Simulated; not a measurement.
# Zr2LaZn2, r2SCAN: a self-consistent calculation at fixed positions

Program: an electronic-structure code (development build), plane waves with its own PAW datasets. The cell is a known structure type with other elements put in, then strained and with its atoms displaced. It was generated, and needn't be a real material.

## Input

Lengths are in Å, energies in eV and positions fractional. Keys for the starting density, mixing and convergence are left out.

```yaml
crystal:
  lattice:
    - [-0.034455, 4.432706, -0.031457]
    - [4.433686, -0.034455, 0.001419]
    - [2.197794, 2.239491, -5.647145]
  atoms:
    - { symbol: Zr, position: [0.654033, 0.230808, 0.581044] }
    - { symbol: Zr, position: [0.248912, 0.745091, 0.508698] }
    - { symbol: La, position: [0.987747, 0.922284, 0.010388] }
    - { symbol: Zn, position: [0.369312, 0.382049, 0.221041] }
    - { symbol: Zn, position: [0.643762, 0.608813, 0.746638] }
kpoints:
  mp_grid: { grid: [5, 4, 3], shift: [0.0, 0.5, 0.5] }
magnetization:
  spin_polarized: false
scf:
  occupations: { method: fermi_dirac, width: 0.1099 }
  lower_state_search: "off"
hamiltonian:
  pseudopotentials: { kind: paw }
  xc: r2scan
basis:
  ecutwfc: 500
```

## Result

- Free energy: -21305.0049 eV per cell, -4261.0010 eV per atom (its zero depends on the PAW datasets)
- Energy extrapolated to zero smearing: -21304.9133 eV per cell
- Valence electrons: 59
- k-points at the start of the run: 30
- Spin: not polarised

Electrons near each atom are the smooth valence density's integral over a sphere (radii in Å: Zr 1.40, La 1.40, Zn 1.40). The spheres may overlap, only waves up to 11 Å⁻¹ are summed, and the values aren't ionic charges.

| Atom | Electrons |
|---|---|
| Zr 1 | 10.28 |
| Zr 2 | 10.16 |
| La 3 | 8.23 |
| Zn 4 | 11.39 |
| Zn 5 | 11.96 |

Long-wave Fourier components of the smooth valence density, as its integral over the cell times exp(-iG·r), in electrons:

| h k l | d, Å | Re | Im |
|---|---|---|---|
| 0 0 1 | 5.632 | -8.33 | 4.88 |
| 1 0 1 | 4.144 | -8.56 | -0.85 |
| 0 1 0 | 4.126 | -8.72 | 2.50 |
| 0 1 1 | 4.125 | -5.37 | 0.12 |
| 1 0 0 | 4.104 | -11.1 | -0.40 |
| 1 -1 0 | 3.159 | 9.39 | -5.65 |
| 1 1 1 | 3.110 | 8.73 | 2.35 |
| 1 0 2 | 2.885 | 13.8 | 0.80 |
| 0 1 -1 | 2.866 | 10.1 | 0.18 |
| 0 1 2 | 2.864 | 9.87 | 5.78 |
| 1 0 -1 | 2.845 | 19.6 | 1.86 |
| 0 0 2 | 2.816 | -4.04 | -9.08 |
| 1 -1 1 | 2.768 | 17.3 | -1.96 |
| 1 -1 -1 | 2.743 | 10.1 | 3.61 |

This state isn't known to be the ground state.
